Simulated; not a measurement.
# Nb2O10P2, revPBE: a self-consistent calculation at fixed positions

Program: an electronic-structure code (development build), plane waves with its own PAW datasets. The cell is strained, with displaced atoms. It was generated, and needn't be a real material.

## Input

Lengths are in Å, energies in eV and positions fractional. Keys for the starting density, mixing and convergence are left out.

```yaml
crystal:
  lattice:
    - [6.729132, -0.130622, -0.077644]
    - [-0.130622, 6.515552, 0.048296]
    - [-0.049945, 0.031067, 4.181904]
  atoms:
    - { symbol: Nb, position: [0.253694, 0.250552, 0.774658] }
    - { symbol: Nb, position: [0.748082, 0.745236, 0.241283] }
    - { symbol: O, position: [0.244894, 0.254422, 0.202793] }
    - { symbol: O, position: [0.74622, 0.758824, 0.810272] }
    - { symbol: P, position: [0.245724, 0.750612, 0.492457] }
    - { symbol: P, position: [0.73927, 0.255106, 0.495768] }
    - { symbol: O, position: [0.761081, 0.451406, 0.295016] }
    - { symbol: O, position: [0.054085, 0.750096, 0.271735] }
    - { symbol: O, position: [0.740699, 0.045551, 0.282324] }
    - { symbol: O, position: [0.437458, 0.758517, 0.282446] }
    - { symbol: O, position: [0.25681, 0.564065, 0.709893] }
    - { symbol: O, position: [0.541029, 0.255674, 0.719987] }
    - { symbol: O, position: [0.240865, 0.953153, 0.698766] }
    - { symbol: O, position: [0.94725, 0.245704, 0.715663] }
kpoints:
  mp_grid: { grid: [3, 3, 4], shift: [0.0, 0.5, 0.5] }
magnetization:
  spin_polarized: false
scf:
  occupations: { method: fermi_dirac }
  lower_state_search: "off"
hamiltonian:
  pseudopotentials: { kind: paw }
  xc: revpbe
basis:
  ecutwfc: 420
```

## Result

- Free energy: -16326.1175 eV per cell, -1166.1513 eV per atom (its zero depends on the PAW datasets)
- Energy extrapolated to zero smearing: -16326.1175 eV per cell
- Valence electrons: 96
- k-points at the start of the run: 18
- Spin: not polarised

Electrons near each atom are the smooth valence density's integral over a sphere (radii in Å: Nb 1.40, O 0.95, P 1.39). The spheres may overlap, only waves up to 11 Å⁻¹ are summed, and the values aren't ionic charges.

| Atom | Electrons |
|---|---|
| Nb 1 | 11.95 |
| Nb 2 | 11.92 |
| O 3 | 5.71 |
| O 4 | 5.70 |
| P 5 | 9.22 |
| P 6 | 8.14 |
| O 7 | 5.98 |
| O 8 | 5.88 |
| O 9 | 5.83 |
| O 10 | 5.86 |
| O 11 | 5.95 |
| O 12 | 5.84 |
| O 13 | 5.90 |
| O 14 | 5.79 |

Long-wave Fourier components of the smooth valence density, as its integral over the cell times exp(-iG·r), in electrons:

| h k l | d, Å | Re | Im |
|---|---|---|---|
| 1 0 0 | 6.724 | -0.31 | -0.89 |
| 0 1 0 | 6.511 | 0.24 | 0.61 |
| 1 -1 0 | 4.772 | 9.74 | -0.35 |
| 1 1 0 | 4.588 | -9.80 | 0.06 |
| 0 0 1 | 4.181 | -8.99 | -0.57 |
| 1 0 -1 | 3.588 | -18.5 | 0.69 |
| 0 1 1 | 3.541 | 19.3 | -0.10 |
| 1 0 1 | 3.514 | 18.6 | -0.46 |
| 0 1 -1 | 3.496 | -19.1 | -0.55 |
| 2 0 0 | 3.362 | -31.7 | 0.29 |
| 0 2 0 | 3.256 | -30.8 | 0.45 |
| 1 -1 -1 | 3.187 | 10.5 | -0.88 |
| 1 -1 1 | 3.104 | 10.3 | 2.26 |
| 1 1 -1 | 3.099 | -9.75 | -0.29 |

This state isn't known to be the ground state.
